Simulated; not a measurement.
# Fe2F6, PBE0: a self-consistent calculation at fixed positions

Program: an electronic-structure code (development build), plane waves with its own PAW datasets. The cell matches entry 2100650 of the Crystallography Open Database, at 0.972 times its volume per atom.

## Input

Lengths are in Å, energies in eV and positions fractional. Keys for the starting density, mixing and convergence are left out.

```yaml
crystal:
  lattice:
    - [5.066936, 0.0, 0.0]
    - [-2.533468, 1.462699, 4.407625]
    - [2.533468, -4.388098, 0.0]
  atoms:
    - { symbol: Fe, position: [0.0, 0.0, 0.0] }
    - { symbol: Fe, position: [0.5, 0.5, 0.5] }
    - { symbol: F, position: [0.144, 0.25, 0.75] }
    - { symbol: F, position: [0.75, 0.25, 0.356] }
    - { symbol: F, position: [0.356, 0.25, 0.144] }
    - { symbol: F, position: [0.856, 0.75, 0.25] }
    - { symbol: F, position: [0.25, 0.75, 0.644] }
    - { symbol: F, position: [0.644, 0.75, 0.856] }
kpoints:
  mp_grid: { grid: [3, 2, 3], shift: [0, 0, 0] }
magnetization:
  spin_polarized: false
scf:
  occupations: { method: fermi_dirac, width: 0.0335 }
hamiltonian:
  pseudopotentials: { kind: paw }
  xc: pbe0
basis:
  ecutwfc: 420
```

## Result

The hybrid ran on the mesh above. Its free energy and density were then corrected to a 4×4×4 mesh, by adding the change that a PBE run showed between the two meshes.

- Free energy: -13804.7199 eV per cell, -1725.5900 eV per atom (its zero depends on the PAW datasets)
- Valence electrons: 74
- k-points at the start of the run: 8
- Spin: not polarised

Electrons near each atom are the smooth valence density's integral over a sphere (radii in Å: Fe 1.40, F 0.96). The spheres may overlap, only waves up to 11 Å⁻¹ are summed, and the values aren't ionic charges.

| Atom | Electrons |
|---|---|
| Fe 1 | 16.32 |
| Fe 2 | 16.32 |
| F 3 | 6.75 |
| F 4 | 6.75 |
| F 5 | 6.74 |
| F 6 | 6.75 |
| F 7 | 6.75 |
| F 8 | 6.74 |

Long-wave Fourier components of the smooth valence density, as its integral over the cell times exp(-iG·r), in electrons:

| h k l | d, Å | Re | Im |
|---|---|---|---|
| 1 0 0 | 4.165 | 0.02 | 0.00 |
| 0 0 1 | 4.165 | -0.02 | 0.00 |
| 1 -1 0 | 3.656 | 31.1 | 0.00 |
| 0 1 -1 | 3.656 | 31.1 | 0.00 |
| 1 0 1 | 3.656 | 31.2 | 0.00 |
| 0 1 1 | 2.640 | 14.9 | 0.00 |
| 1 1 0 | 2.640 | 14.9 | 0.00 |
| 1 -2 1 | 2.640 | 14.9 | 0.00 |
| 1 0 -1 | 2.534 | 6.95 | 0.00 |
| 2 -1 1 | 2.534 | 6.98 | 0.00 |
| 1 -1 2 | 2.534 | 6.98 | 0.00 |
| 0 2 0 | 2.204 | -8.07 | 0.00 |
| 2 -2 1 | 2.196 | -19.3 | 0.00 |
| 2 0 1 | 2.196 | 19.3 | 0.00 |

This state isn't known to be the ground state.
